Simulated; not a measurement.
# CdSc, a composed functional: a self-consistent calculation at fixed positions

Program: an electronic-structure code (development build), plane waves with its own PAW datasets. The cell is a known structure type with other elements put in, then strained and with its atoms displaced. It was generated, and needn't be a real material.

## Input

Lengths are in Å, energies in eV and positions fractional. Keys for the starting density, mixing and convergence are left out.

```yaml
crystal:
  lattice:
    - [3.464045, 6.7e-05, -0.00024]
    - [6.7e-05, 3.463996, -6.1e-05]
    - [-0.00024, -6.1e-05, 3.463958]
  atoms:
    - { symbol: Cd, position: [0.02753, 0.991873, 0.989717] }
    - { symbol: Sc, position: [0.417857, 0.478999, 0.48964] }
kpoints:
  mp_grid: { grid: [5, 5, 5], shift: [0.5, 0.5, 0.5] }
magnetization:
  spin_polarized: false
scf:
  occupations: { method: fermi_dirac }
  lower_state_search: "off"
hamiltonian:
  pseudopotentials: { kind: paw }
  xc: { exchange: { rpw86: 0.14, rpbe: 0.86 }, correlation: lyp }
basis:
  ecutwfc: 420
```

## Result

- Free energy: -10408.1229 eV per cell, -5204.0615 eV per atom (its zero depends on the PAW datasets)
- Energy extrapolated to zero smearing: -10408.0934 eV per cell
- Valence electrons: 31
- k-points at the start of the run: 63
- Spin: not polarised

Electrons near each atom are the smooth valence density's integral over a sphere (radii in Å: Cd 1.40, Sc 1.40). The spheres may overlap, only waves up to 11 Å⁻¹ are summed, and the values aren't ionic charges.

| Atom | Electrons |
|---|---|
| Cd 1 | 19.00 |
| Sc 2 | 9.57 |

Long-wave Fourier components of the smooth valence density, as its integral over the cell times exp(-iG·r), in electrons:

| h k l | d, Å | Re | Im |
|---|---|---|---|
| 1 0 0 | 3.464 | 8.39 | -6.07 |
| 0 1 0 | 3.464 | 7.72 | -0.18 |
| 0 0 1 | 3.464 | 7.66 | 0.49 |
| 1 0 -1 | 2.450 | 15.8 | -0.43 |
| 1 1 0 | 2.450 | 15.5 | 1.74 |
| 0 1 -1 | 2.449 | 16.6 | 0.19 |
| 1 -1 0 | 2.449 | 16.0 | -0.59 |
| 0 1 1 | 2.449 | 16.4 | 2.34 |
| 1 0 1 | 2.449 | 15.7 | 1.61 |
| 1 1 -1 | 2.000 | 5.50 | -3.98 |
| 1 -1 -1 | 2.000 | 4.81 | -3.90 |
| 1 1 1 | 2.000 | 5.97 | -3.24 |
| 1 -1 1 | 2.000 | 5.27 | -3.25 |
| 2 0 0 | 1.732 | 8.73 | 0.26 |

This state isn't known to be the ground state.
